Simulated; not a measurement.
# Ge3LaCo, r2SCAN with spin-orbit coupling: a self-consistent calculation at fixed positions

Program: an electronic-structure code (development build), plane waves with its own PAW datasets. The cell is strained, with displaced atoms. It was generated, and needn't be a real material.

## Input

Lengths are in Å, energies in eV and positions fractional. Keys for the starting density, mixing and convergence are left out.

```yaml
crystal:
  lattice:
    - [0.032281, 4.220435, -0.021584]
    - [4.149559, 0.032281, 0.116284]
    - [1.959017, 2.150842, -4.821551]
  atoms:
    - { symbol: Ge, position: [0.766919, 0.768832, 0.466407] }
    - { symbol: La, position: [0.357933, 0.334292, 0.319059] }
    - { symbol: Ge, position: [0.615246, 0.108372, 0.792425] }
    - { symbol: Ge, position: [0.102703, 0.623247, 0.790423] }
    - { symbol: Co, position: [0.003179, 0.998076, 0.988213] }
kpoints:
  mp_grid: { grid: [5, 5, 4], shift: [0.5, 0.0, 0.0] }
magnetization:
  noncollinear: true
  spin_orbit: true
scf:
  occupations: { method: cold, width: 0.0189 }
hamiltonian:
  pseudopotentials: { kind: paw_fr }
  xc: r2scan
basis:
  ecutwfc: 500
```

## Result

- Free energy: -24283.6540 eV per cell, -4856.7308 eV per atom (its zero depends on the PAW datasets)
- Energy extrapolated to zero smearing: -24283.6540 eV per cell
- Valence electrons: 70
- k-points at the start of the run: 51
- Spin: spinor wavefunctions, with every site's spin moment under 0.01 μB

Electrons near each atom are the smooth valence density's integral over a sphere (radii in Å: Ge 1.40, La 1.40, Co 1.39). The spheres may overlap, only waves up to 11 Å⁻¹ are summed, and the values aren't ionic charges.

| Atom | Electrons |
|---|---|
| Ge 1 | 13.36 |
| La 2 | 8.33 |
| Ge 3 | 13.31 |
| Ge 4 | 13.41 |
| Co 5 | 17.34 |

Long-wave Fourier components of the smooth valence density, as the integral over the cell of the density times exp(-iG·r), in electrons:

| h k l | d, Å | Re | Im |
|---|---|---|---|
| 0 0 1 | 4.863 | 6.48 | 15.1 |
| 0 1 0 | 3.891 | 13.3 | 6.89 |
| 1 0 1 | 3.887 | 12.2 | -4.17 |
| 1 0 0 | 3.856 | 12.3 | 6.84 |
| 0 1 1 | 3.739 | 11.4 | -4.31 |
| 1 1 1 | 2.981 | 6.95 | 2.42 |
| 1 -1 0 | 2.934 | 6.77 | -1.68 |
| 0 1 -1 | 2.625 | 12.7 | -9.92 |
| 1 0 2 | 2.584 | 10.9 | 9.67 |
| 1 1 0 | 2.578 | -0.84 | 22.1 |
| 1 -1 1 | 2.565 | -2.41 | -21.0 |
| 1 0 -1 | 2.558 | 12.1 | -10.4 |
| 1 1 2 | 2.506 | -4.69 | -18.6 |
| 0 1 2 | 2.488 | 10.7 | 10.4 |

This state isn't known to be the ground state.
